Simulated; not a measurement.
# P2CdCl4, a composed functional: a self-consistent calculation at fixed positions

Program: an electronic-structure code (development build), plane waves with its own PAW datasets. The cell is a slab in vacuum. It was generated, and needn't be a real material.

## Input

Lengths are in Å, energies in eV and positions fractional. Keys for the starting density, mixing and convergence are left out.

```yaml
crystal:
  lattice:
    - [8.369914, 0.0, 0.0]
    - [-1.338177, 4.633805, 0.0]
    - [0.0, 0.0, 20.49058138]
  atoms:
    - { symbol: P, position: [0.28706, 0.684483, 0.41482474] }
    - { symbol: P, position: [0.765469, 0.39217, 0.49132723] }
    - { symbol: Cd, position: [0.106614, 0.123147, 0.55220403] }
    - { symbol: Cl, position: [0.877955, 0.998337, 0.58517527] }
    - { symbol: Cl, position: [0.397425, 0.188189, 0.53249566] }
    - { symbol: Cl, position: [0.149353, 0.557549, 0.53942252] }
    - { symbol: Cl, position: [0.033267, 0.029409, 0.44263298] }
kpoints:
  mp_grid: { grid: [3, 4, 1], shift: [0.5, 0.5, 0.0] }
magnetization:
  spin_polarized: false
scf:
  occupations: { method: fermi_dirac, width: 0.0435 }
  lower_state_search: "off"
hamiltonian:
  pseudopotentials: { kind: paw }
  xc:
    exchange: { pbe: { weight: 1.0, kappa: 0.853, mu: 0.1995 } }
    correlation: lyp
efield:
  axis: 3
  dipole_correction: true
basis:
  ecutwfc: 420
```

## Result

- Free energy: -14042.0491 eV per cell, -2006.0070 eV per atom (its zero depends on the PAW datasets)
- Energy extrapolated to zero smearing: -14041.9954 eV per cell
- Valence electrons: 58
- k-points at the start of the run: 6
- Spin: not polarised

Electrons near each atom are the smooth valence density's integral over a sphere (radii in Å: P 1.39, Cd 1.40, Cl 1.28). The spheres may overlap, only waves up to 11 Å⁻¹ are summed, and the values aren't ionic charges.

| Atom | Electrons |
|---|---|
| P 1 | 3.61 |
| P 2 | 3.57 |
| Cd 3 | 19.78 |
| Cl 4 | 6.56 |
| Cl 5 | 6.15 |
| Cl 6 | 6.45 |
| Cl 7 | 6.15 |

Long-wave Fourier components of the smooth valence density, as its integral over the cell times exp(-iG·r), in electrons:

| h k l | d, Å | Re | Im |
|---|---|---|---|
| 0 0 1 | 20.491 | -53.6 | 7.82 |
| 0 0 2 | 10.245 | 41.8 | -14.4 |
| 1 0 0 | 8.041 | 23.5 | -17.2 |
| 1 0 1 | 7.486 | -20.3 | 21.2 |
| 1 0 -1 | 7.486 | -22.7 | 11.2 |
| 0 0 3 | 6.830 | -26.0 | 18.9 |
| 1 0 2 | 6.326 | 13.0 | -22.2 |
| 1 0 -2 | 6.326 | 19.3 | -4.56 |
| 1 0 3 | 5.206 | -2.73 | 19.9 |
| 1 0 -3 | 5.206 | -15.0 | -1.35 |
| 0 0 4 | 5.123 | 10.3 | -20.7 |
| 0 1 0 | 4.634 | 15.8 | -14.6 |
| 1 -1 0 | 4.606 | 17.9 | 2.62 |
| 0 1 1 | 4.520 | -9.19 | 18.6 |

This state isn't known to be the ground state.
